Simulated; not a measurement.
# Cl12Mo4, a composed functional: a self-consistent calculation at fixed positions

Program: an electronic-structure code (development build), plane waves with its own PAW datasets. The cell is a slab in vacuum. It was generated, and needn't be a real material.

## Input

Lengths are in Å, energies in eV and positions fractional. Keys for the starting density, mixing and convergence are left out.

```yaml
crystal:
  lattice:
    - [11.662846, 0.0, 0.0]
    - [-0.074253, -5.687271, 0.0]
    - [0.0, 0.0, 12.318691]
  atoms:
    - { symbol: Cl, position: [0.623749, 0.454017, 0.1998] }
    - { symbol: Cl, position: [0.916797, 0.638661, 0.349216] }
    - { symbol: Cl, position: [0.385238, 0.126382, 0.203601] }
    - { symbol: Cl, position: [0.116705, 0.897992, 0.068532] }
    - { symbol: Mo, position: [0.771615, 0.742128, 0.219707] }
    - { symbol: Mo, position: [0.241737, 0.820513, 0.219178] }
    - { symbol: Cl, position: [0.635334, 0.918974, 0.085212] }
    - { symbol: Cl, position: [0.850276, 0.091369, 0.180812] }
    - { symbol: Cl, position: [0.373129, 0.67401, 0.332588] }
    - { symbol: Cl, position: [0.143872, 0.479795, 0.215098] }
    - { symbol: Mo, position: [0.753562, 0.359299, 0.321773] }
    - { symbol: Mo, position: [0.262442, 0.231506, 0.089375] }
    - { symbol: Cl, position: [0.62265, 0.964127, 0.354393] }
    - { symbol: Cl, position: [0.842481, 0.613038, 0.066174] }
    - { symbol: Cl, position: [0.35279, 0.578178, 0.066107] }
    - { symbol: Cl, position: [0.150404, 0.963804, 0.352158] }
kpoints:
  mp_grid: { grid: [2, 3, 1], shift: [0.5, 0.5, 0.0] }
magnetization:
  spin_polarized: false
scf:
  occupations: { method: cold, width: 0.2133 }
  lower_state_search: "off"
hamiltonian:
  pseudopotentials: { kind: paw }
  xc: { exchange: b88, correlation: pbe }
basis:
  ecutwfc: 420
```

## Result

- Free energy: -32890.9679 eV per cell, -2055.6855 eV per atom (its zero depends on the PAW datasets)
- Energy extrapolated to zero smearing: -32890.9490 eV per cell
- Valence electrons: 140
- k-points at the start of the run: 3
- Spin: not polarised

Electrons near each atom are the smooth valence density's integral over a sphere (radii in Å: Cl 1.28, Mo 1.40). The spheres may overlap, only waves up to 11 Å⁻¹ are summed, and the values aren't ionic charges.

| Atom | Electrons |
|---|---|
| Cl 1 | 6.36 |
| Cl 2 | 6.24 |
| Cl 3 | 6.47 |
| Cl 4 | 6.25 |
| Mo 5 | 12.96 |
| Mo 6 | 13.09 |
| Cl 7 | 6.21 |
| Cl 8 | 6.32 |
| Cl 9 | 6.30 |
| Cl 10 | 6.35 |
| Mo 11 | 12.62 |
| Mo 12 | 12.86 |
| Cl 13 | 6.15 |
| Cl 14 | 6.30 |
| Cl 15 | 6.33 |
| Cl 16 | 6.36 |

Long-wave Fourier components of the smooth valence density, as the integral over the cell of the density times exp(-iG·r), in electrons:

| h k l | d, Å | Re | Im |
|---|---|---|---|
| 0 0 1 | 12.319 | 27.8 | -105 |
| 1 0 0 | 11.662 | 0.37 | -0.97 |
| 1 0 1 | 8.469 | 2.40 | -13.5 |
| 1 0 -1 | 8.469 | -4.19 | -13.4 |
| 0 0 2 | 6.159 | -36.5 | -20.5 |
| 2 0 0 | 5.831 | -51.0 | 2.81 |
| 0 1 0 | 5.687 | 1.28 | 17.2 |
| 1 0 2 | 5.446 | -14.6 | -8.00 |
| 1 0 -2 | 5.446 | 14.9 | -11.2 |
| 2 0 1 | 5.270 | -11.7 | 43.4 |
| 2 0 -1 | 5.270 | -15.5 | -37.1 |
| 0 1 1 | 5.163 | 15.3 | -0.15 |
| 0 1 -1 | 5.163 | -11.5 | 0.24 |
| 1 -1 0 | 5.138 | 0.99 | -16.7 |

This state isn't known to be the ground state.
